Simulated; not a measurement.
# SrFeO2, r2SCAN with spin-orbit coupling: a self-consistent calculation at fixed positions

Program: an electronic-structure code (development build), plane waves with its own PAW datasets. The cell is strained, with displaced atoms. It was generated, and needn't be a real material.

## Input

Lengths are in Å, energies in eV and positions fractional. Keys for the starting density, mixing and convergence are left out.

```yaml
crystal:
  lattice:
    - [4.027213, 0.000611, 0.005249]
    - [0.000611, 4.037623, -0.000628]
    - [0.00457, -0.000547, 3.52177]
  atoms:
    - { symbol: Sr, position: [0.503593, 0.493125, 0.516456] }
    - { symbol: Fe, position: [0.996661, 0.994845, 0.000946], spin: 4, spin_axis: [1.0, 0.00015, 0.0013] }
    - { symbol: O, position: [0.490029, 0.012663, 0.993314] }
    - { symbol: O, position: [0.97727, 0.483828, 0.052661] }
kpoints:
  mp_grid: { grid: [5, 5, 5], shift: [0.5, 0.5, 0.5] }
magnetization:
  noncollinear: true
  spin_orbit: true
scf:
  occupations: { method: fermi_dirac, width: 0.0138 }
hamiltonian:
  pseudopotentials: { kind: paw_fr }
  xc: r2scan
basis:
  ecutwfc: 500
```

## Result

- Free energy: -9175.9839 eV per cell, -2293.9960 eV per atom (its zero depends on the PAW datasets)
- Energy extrapolated to zero smearing: -9175.9838 eV per cell
- Valence electrons: 38
- k-points at the start of the run: 125
- Spin: spinor wavefunctions
- Total spin moment of the cell: about (3.9, 0.0, 0.0) μB

Electrons near each atom are the smooth valence density's integral over a sphere (radii in Å: Sr 1.40, Fe 1.40, O 0.95). The spheres may overlap, only waves up to 11 Å⁻¹ are summed, and the values aren't ionic charges. The spin moments are the program's own, under a smooth weight round each atom that overlaps its neighbours', so an atom can show some of a neighbour's spin and they needn't add up to the total.

| Atom | Electrons | Spin moment (x, y, z), μB |
|---|---|---|
| Sr 1 | 8.10 | -0.01, 0.00, 0.00 |
| Fe 2 | 15.57 | 3.45, 0.00, 0.00 |
| O 3 | 5.71 | 0.42, 0.00, 0.00 |
| O 4 | 5.71 | 0.41, 0.00, 0.00 |

Long-wave Fourier components of the smooth valence density, as the integral over the cell of the density times exp(-iG·r), in electrons:

| h k l | d, Å | Re | Im |
|---|---|---|---|
| 0 1 0 | 4.038 | 6.67 | -0.81 |
| 1 0 0 | 4.027 | 6.62 | 0.83 |
| 0 0 1 | 3.522 | 16.3 | -0.92 |
| 1 1 0 | 2.852 | 6.69 | -0.33 |
| 1 -1 0 | 2.851 | 6.61 | -1.22 |
| 1 0 1 | 2.655 | 14.3 | -1.56 |
| 0 1 -1 | 2.654 | 14.7 | -1.28 |
| 0 1 1 | 2.654 | 14.5 | 0.84 |
| 1 0 -1 | 2.648 | 13.9 | 2.42 |
| 1 -1 1 | 2.218 | -0.43 | 0.68 |
| 1 1 1 | 2.218 | -0.66 | 0.89 |
| 1 1 -1 | 2.215 | -0.09 | -1.50 |
| 1 -1 -1 | 2.214 | -0.40 | -1.78 |
| 0 2 0 | 2.019 | 17.0 | 0.90 |

This state isn't known to be the ground state.
